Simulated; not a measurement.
# S2Au2, r2SCAN: a self-consistent calculation at fixed positions

Program: an electronic-structure code (development build), plane waves with its own PAW datasets. The cell is a known structure type with other elements put in, then strained and with its atoms displaced. It was generated, and needn't be a real material.

## Input

Lengths are in Å, energies in eV and positions fractional. Keys for the starting density, mixing and convergence are left out.

```yaml
crystal:
  lattice:
    - [0.000561, 3.584548, 0.002663]
    - [4.051067, -1.791635, 0.004301]
    - [1.668857, -0.004111, -5.80997]
  atoms:
    - { symbol: S, position: [0.215451, 0.365643, 0.23255] }
    - { symbol: S, position: [0.801815, 0.684667, 0.740869] }
    - { symbol: Au, position: [0.472853, 0.99636, 0.485127] }
    - { symbol: Au, position: [0.955499, 0.985926, 0.025556] }
kpoints:
  mp_grid: { grid: [6, 5, 3], shift: [0.5, 0.5, 0.0] }
magnetization:
  spin_polarized: false
scf:
  occupations: { method: fermi_dirac, width: 0.0494 }
  lower_state_search: "off"
hamiltonian:
  pseudopotentials: { kind: paw }
  xc: r2scan
basis:
  ecutwfc: 500
```

## Result

- Free energy: -28138.4727 eV per cell, -7034.6182 eV per atom (its zero depends on the PAW datasets)
- Energy extrapolated to zero smearing: -28138.4707 eV per cell
- Valence electrons: 50
- k-points at the start of the run: 45
- Spin: not polarised

Electrons near each atom are the smooth valence density's integral over a sphere (radii in Å: S 1.32, Au 1.40). The spheres may overlap, only waves up to 11 Å⁻¹ are summed, and the values aren't ionic charges.

| Atom | Electrons |
|---|---|
| S 1 | 5.38 |
| S 2 | 5.30 |
| Au 3 | 17.82 |
| Au 4 | 17.94 |

Long-wave Fourier components of the smooth valence density, as its integral over the cell times exp(-iG·r), in electrons:

| h k l | d, Å | Re | Im |
|---|---|---|---|
| 0 0 1 | 5.812 | 0.14 | -4.13 |
| 0 1 0 | 3.895 | 24.2 | 2.12 |
| 0 1 1 | 3.747 | -5.71 | -2.15 |
| 1 0 0 | 3.257 | 1.29 | 1.24 |
| 1 -1 0 | 3.256 | 3.76 | 0.92 |
| 1 -1 -1 | 2.992 | 18.9 | 4.58 |
| 1 0 1 | 2.990 | 18.0 | 4.27 |
| 0 0 2 | 2.906 | 17.2 | -2.30 |
| 0 1 -1 | 2.889 | 3.55 | 2.62 |
| 0 1 2 | 2.714 | 22.8 | -0.26 |
| 1 0 -1 | 2.713 | 24.3 | 4.82 |
| 1 -1 1 | 2.709 | 24.1 | 3.45 |
| 1 -1 -2 | 2.305 | -3.04 | 4.80 |
| 1 0 2 | 2.302 | -0.29 | -3.54 |

This state isn't known to be the ground state.
